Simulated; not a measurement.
# F6Mn, PBE: a self-consistent calculation at fixed positions

Program: an electronic-structure code (development build), plane waves with its own PAW datasets. The system is an isolated atom, molecule or cluster in a periodic box.

## Input

Lengths are in Å, energies in eV and positions fractional. Keys for the starting density, mixing and convergence are left out.

```yaml
crystal:
  lattice:
    - [12.485407, 0.0, 0.0]
    - [0.0, 12.22782, 0.0]
    - [0.0, 0.0, 11.272922]
  atoms:
    - { symbol: F, position: [0.467219677, 0.357727567, 0.587100546] }
    - { symbol: F, position: [0.350347253, 0.527170475, 0.471586951] }
    - { symbol: F, position: [0.483884026, 0.631411135, 0.61197033] }
    - { symbol: F, position: [0.511278658, 0.368903385, 0.38802967] }
    - { symbol: F, position: [0.649652747, 0.499880178, 0.531843498] }
    - { symbol: Mn, position: [0.496966554, 0.500560134, 0.499111529] }
    - { symbol: F, position: [0.529381106, 0.642272433, 0.413063635] }
kpoints:
  mp_grid: { grid: [1, 1, 1], shift: [0.0, 0.0, 0.0] }
magnetization:
  spin_polarized: false
scf:
  occupations: { method: gaussian, width: 0.0463 }
  lower_state_search: "off"
hamiltonian:
  pseudopotentials: { kind: paw }
  xc: pbe
basis:
  ecutwfc: 420
```

## Result

- Free energy: -8739.4749 eV per cell, -1248.4964 eV per atom (its zero depends on the PAW datasets)
- Energy extrapolated to zero smearing: -8739.4485 eV per cell
- Valence electrons: 57
- k-points at the start of the run: 1
- Spin: not polarised

Electrons near each atom are the smooth valence density's integral over a sphere (radii in Å: F 0.96, Mn 1.40). The spheres may overlap, only waves up to 11 Å⁻¹ are summed, and the values aren't ionic charges.

| Atom | Electrons |
|---|---|
| F 1 | 6.46 |
| F 2 | 6.50 |
| F 3 | 6.46 |
| F 4 | 6.46 |
| F 5 | 6.48 |
| Mn 6 | 14.53 |
| F 7 | 6.46 |

Long-wave Fourier components of the smooth valence density, as its integral over the cell times exp(-iG·r), in electrons:

| h k l | d, Å | Re | Im |
|---|---|---|---|
| 1 0 0 | 12.485 | -49.8 | -0.61 |
| 0 1 0 | 12.228 | -46.0 | 1.24 |
| 0 0 1 | 11.273 | -50.1 | 0.08 |
| 1 1 0 | 8.736 | 39.1 | -0.35 |
| 1 -1 0 | 8.736 | 39.6 | 1.15 |
| 1 0 1 | 8.367 | 43.4 | 0.56 |
| 1 0 -1 | 8.367 | 43.3 | 0.55 |
| 0 1 1 | 8.288 | 40.5 | -1.29 |
| 0 1 -1 | 8.288 | 42.0 | -1.11 |
| 1 1 1 | 6.905 | -33.2 | 0.24 |
| 1 1 -1 | 6.905 | -36.3 | 0.48 |
| 1 -1 1 | 6.905 | -35.3 | -0.96 |
| 1 -1 -1 | 6.905 | -34.9 | -1.22 |
| 2 0 0 | 6.243 | 34.3 | 1.15 |

This state isn't known to be the ground state.
